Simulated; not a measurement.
# Nd2BiO2, r2SCAN with spin-orbit coupling: a self-consistent calculation at fixed positions

Program: an electronic-structure code (development build), plane waves with its own PAW datasets. The cell is a known structure type with other elements put in, at an estimated volume. It was generated, and needn't be a real material.

## Input

Lengths are in Å, energies in eV and positions fractional. Keys for the starting density, mixing and convergence are left out.

```yaml
crystal:
  lattice:
    - [0.0, 4.027834, 0.0]
    - [4.027834, 0.0, 0.0]
    - [2.013917, 2.013917, -6.857503]
  atoms:
    - { symbol: Nd, position: [0.344, 0.344, 0.312], spin: 3, spin_axis: [0.27122, 0.27122, -0.92352] }
    - { symbol: Nd, position: [0.656, 0.656, 0.688], spin: 3, spin_axis: [0.27122, 0.27122, -0.92352] }
    - { symbol: Bi, position: [0.0, 0.0, 0.0] }
    - { symbol: O, position: [0.25, 0.75, 0.5] }
    - { symbol: O, position: [0.75, 0.25, 0.5] }
kpoints:
  mp_grid: { grid: [5, 5, 3], shift: [0.0, 0.0, 0.0] }
magnetization:
  noncollinear: true
  spin_orbit: true
scf:
  occupations: { method: methfessel_paxton, width: 0.2351 }
hamiltonian:
  pseudopotentials: { kind: paw_fr }
  xc: r2scan
basis:
  ecutwfc: 500
```

## Result

- Free energy: -28181.7757 eV per cell, -5636.3551 eV per atom (its zero depends on the PAW datasets)
- Energy extrapolated to zero smearing: -28181.7732 eV per cell
- Valence electrons: 55
- k-points at the start of the run: 24
- Spin: spinor wavefunctions
- Total spin moment of the cell: about (1.6, 1.6, -5.5) μB

Electrons near each atom are the smooth valence density's integral over a sphere (radii in Å: Nd 1.40, Bi 1.40, O 0.95). The spheres may overlap, only waves up to 11 Å⁻¹ are summed, and the values aren't ionic charges. The spin moments are the program's own, under a smooth weight round each atom that overlaps its neighbours', so an atom can show some of a neighbour's spin and they needn't add up to the total.

| Atom | Electrons | Spin moment (x, y, z), μB |
|---|---|---|
| Nd 1 | 11.45 | 0.77, 0.77, -2.60 |
| Nd 2 | 11.45 | 0.77, 0.77, -2.60 |
| Bi 3 | 12.98 | -0.01, -0.01, 0.03 |
| O 4 | 5.70 | 0.01, 0.01, -0.02 |
| O 5 | 5.70 | 0.01, 0.01, -0.02 |

Long-wave Fourier components of the smooth valence density, as its integral over the cell times exp(-iG·r), in electrons:

| h k l | d, Å | Re | Im |
|---|---|---|---|
| 0 0 1 | 6.857 | -7.35 | 0.00 |
| 0 1 0 | 3.865 | 0.64 | 0.00 |
| 0 1 1 | 3.865 | 0.65 | 0.00 |
| 1 0 0 | 3.865 | 0.64 | 0.00 |
| 1 0 1 | 3.865 | 0.65 | 0.00 |
| 0 0 2 | 3.429 | 8.13 | 0.00 |
| 0 1 2 | 3.022 | 20.9 | 0.00 |
| 0 1 -1 | 3.022 | 20.9 | 0.00 |
| 1 0 2 | 3.022 | 20.9 | 0.00 |
| 1 0 -1 | 3.022 | 20.9 | 0.00 |
| 1 1 1 | 2.848 | 10.8 | 0.00 |
| 1 -1 0 | 2.848 | 10.8 | 0.00 |
| 1 1 0 | 2.630 | 10.9 | 0.00 |
| 1 1 2 | 2.630 | 10.9 | 0.00 |

A later search on this cell and these settings reached a state 39 meV per atom lower, so the state above isn't the ground state. An open f shell has many self-consistent states, and a run often ends in a higher one.
